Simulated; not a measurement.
# Tl2Ag6, PBE0: a self-consistent calculation at fixed positions

Program: an electronic-structure code (development build), plane waves with its own PAW datasets. The cell is a known structure type with other elements put in, then strained and with its atoms displaced. It was generated, and needn't be a real material.

## Input

Lengths are in Å, energies in eV and positions fractional. Keys for the starting density, mixing and convergence are left out.

```yaml
crystal:
  lattice:
    - [-3.522454, 3.551461, 2.936108]
    - [3.605994, -3.714264, 3.226762]
    - [3.731232, 3.923042, -3.128196]
  atoms:
    - { symbol: Tl, position: [0.233473, 0.221892, 0.981365] }
    - { symbol: Tl, position: [0.75932, 0.755191, 0.005136] }
    - { symbol: Ag, position: [0.674452, 0.17041, 0.845828] }
    - { symbol: Ag, position: [0.153873, 0.300645, 0.490684] }
    - { symbol: Ag, position: [0.312815, 0.822796, 0.12914] }
    - { symbol: Ag, position: [0.811015, 0.666566, 0.483093] }
    - { symbol: Ag, position: [0.74491, 0.235053, 0.497999] }
    - { symbol: Ag, position: [0.248479, 0.745808, 0.502793] }
kpoints:
  mp_grid: { grid: [2, 2, 2], shift: [0, 0, 0] }
magnetization:
  spin_polarized: false
scf:
  occupations: { method: gaussian, width: 0.0296 }
hamiltonian:
  pseudopotentials: { kind: paw }
  xc: pbe0
basis:
  ecutwfc: 420
```

## Result

The hybrid ran on the mesh above. Its free energy and density were then corrected to a 4×4×4 mesh, by adding the change that a PBE run showed between the two meshes.

- Free energy: -68443.0427 eV per cell, -8555.3803 eV per atom (its zero depends on the PAW datasets)
- Valence electrons: 140
- k-points at the start of the run: 8
- Spin: not polarised

Electrons near each atom are the smooth valence density's integral over a sphere (radii in Å: Tl 1.40, Ag 1.40). The spheres may overlap, only waves up to 11 Å⁻¹ are summed, and the values aren't ionic charges.

| Atom | Electrons |
|---|---|
| Tl 1 | 11.28 |
| Tl 2 | 11.28 |
| Ag 3 | 18.22 |
| Ag 4 | 18.31 |
| Ag 5 | 18.12 |
| Ag 6 | 18.22 |
| Ag 7 | 18.55 |
| Ag 8 | 18.43 |

Long-wave Fourier components of the smooth valence density, as its integral over the cell times exp(-iG·r), in electrons:

| h k l | d, Å | Re | Im |
|---|---|---|---|
| 0 0 1 | 5.383 | -24.6 | -0.13 |
| 1 -1 0 | 5.082 | -25.0 | -0.18 |
| 0 1 -1 | 4.876 | -0.38 | 0.97 |
| 0 1 0 | 4.782 | 4.85 | -0.81 |
| 1 0 -1 | 4.646 | -1.76 | -0.97 |
| 1 0 0 | 4.628 | 2.83 | 1.15 |
| 1 -1 1 | 3.729 | 8.56 | -4.80 |
| 1 -1 -1 | 3.663 | 11.2 | -0.28 |
| 1 1 -1 | 3.077 | 11.5 | 0.04 |
| 0 1 -2 | 3.023 | -34.1 | 3.93 |
| 0 1 1 | 2.956 | 36.1 | 4.64 |
| 1 0 -2 | 2.949 | 36.6 | -3.48 |
| 1 -2 1 | 2.946 | 34.8 | 0.20 |
| 1 0 1 | 2.935 | -32.3 | -4.88 |

This state isn't known to be the ground state.
